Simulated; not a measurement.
# Cr3Al3AsO2, RPBE: a self-consistent calculation at fixed positions

Program: an electronic-structure code (development build), plane waves with its own PAW datasets. The cell is a stack of two films. It was generated, and needn't be a real material.

## Input

Lengths are in Å, energies in eV and positions fractional. Keys for the starting density, mixing and convergence are left out.

```yaml
crystal:
  lattice:
    - [2.991691, -0.046186, 0.016226]
    - [-0.269802, -3.093505, -0.009235]
    - [0.063843, 0.029915, 11.721184]
  atoms:
    - { symbol: Cr, position: [0.022979, 0.973737, 0.143957] }
    - { symbol: Cr, position: [0.024889, 0.089968, 0.354308] }
    - { symbol: Cr, position: [0.98739, 0.027725, 0.566439] }
    - { symbol: Al, position: [0.539133, 0.55055, 0.039066] }
    - { symbol: Al, position: [0.484633, 0.510115, 0.257246] }
    - { symbol: Al, position: [0.427693, 0.544664, 0.459909] }
    - { symbol: As, position: [0.182709, 0.318812, 0.824453] }
    - { symbol: O, position: [0.689468, 0.726453, 0.720237] }
    - { symbol: O, position: [0.806375, 0.9577, 0.894208] }
kpoints:
  mp_grid: { grid: [6, 6, 2], shift: [0.0, 0.0, 0.0] }
magnetization:
  spin_polarized: false
scf:
  occupations: { method: fermi_dirac }
  lower_state_search: "off"
hamiltonian:
  pseudopotentials: { kind: paw }
  xc: rpbe
basis:
  ecutwfc: 420
```

## Result

- Free energy: -17759.7705 eV per cell, -1973.3078 eV per atom (its zero depends on the PAW datasets)
- Energy extrapolated to zero smearing: -17759.6171 eV per cell
- Valence electrons: 78
- k-points at the start of the run: 40
- Spin: not polarised

Electrons near each atom are the smooth valence density's integral over a sphere (radii in Å: Cr 1.40, Al 1.40, As 1.40, O 0.95). The spheres may overlap, only waves up to 11 Å⁻¹ are summed, and the values aren't ionic charges.

| Atom | Electrons |
|---|---|
| Cr 1 | 13.91 |
| Cr 2 | 14.19 |
| Cr 3 | 13.43 |
| Al 4 | 2.51 |
| Al 5 | 3.15 |
| Al 6 | 3.05 |
| As 7 | 14.38 |
| O 8 | 5.50 |
| O 9 | 5.74 |

Long-wave Fourier components of the smooth valence density, as its integral over the cell times exp(-iG·r), in electrons:

| h k l | d, Å | Re | Im |
|---|---|---|---|
| 0 0 1 | 11.720 | -2.37 | 2.32 |
| 0 0 2 | 5.860 | -7.99 | 4.88 |
| 0 0 3 | 3.907 | -13.9 | -0.61 |
| 0 1 0 | 3.097 | 24.7 | -8.34 |
| 0 1 -1 | 2.998 | -6.82 | 12.5 |
| 0 1 1 | 2.991 | -4.89 | -9.22 |
| 1 0 0 | 2.984 | 30.3 | -3.21 |
| 0 0 4 | 2.930 | -19.7 | -13.9 |
| 1 0 1 | 2.899 | -6.10 | -9.00 |
| 1 0 -1 | 2.885 | -3.82 | 5.33 |
| 0 1 -2 | 2.744 | -6.66 | 8.13 |
| 0 1 2 | 2.732 | 17.8 | -5.19 |
| 1 0 2 | 2.671 | 6.24 | 1.96 |
| 1 0 -2 | 2.648 | -4.13 | 4.76 |

This state isn't known to be the ground state.
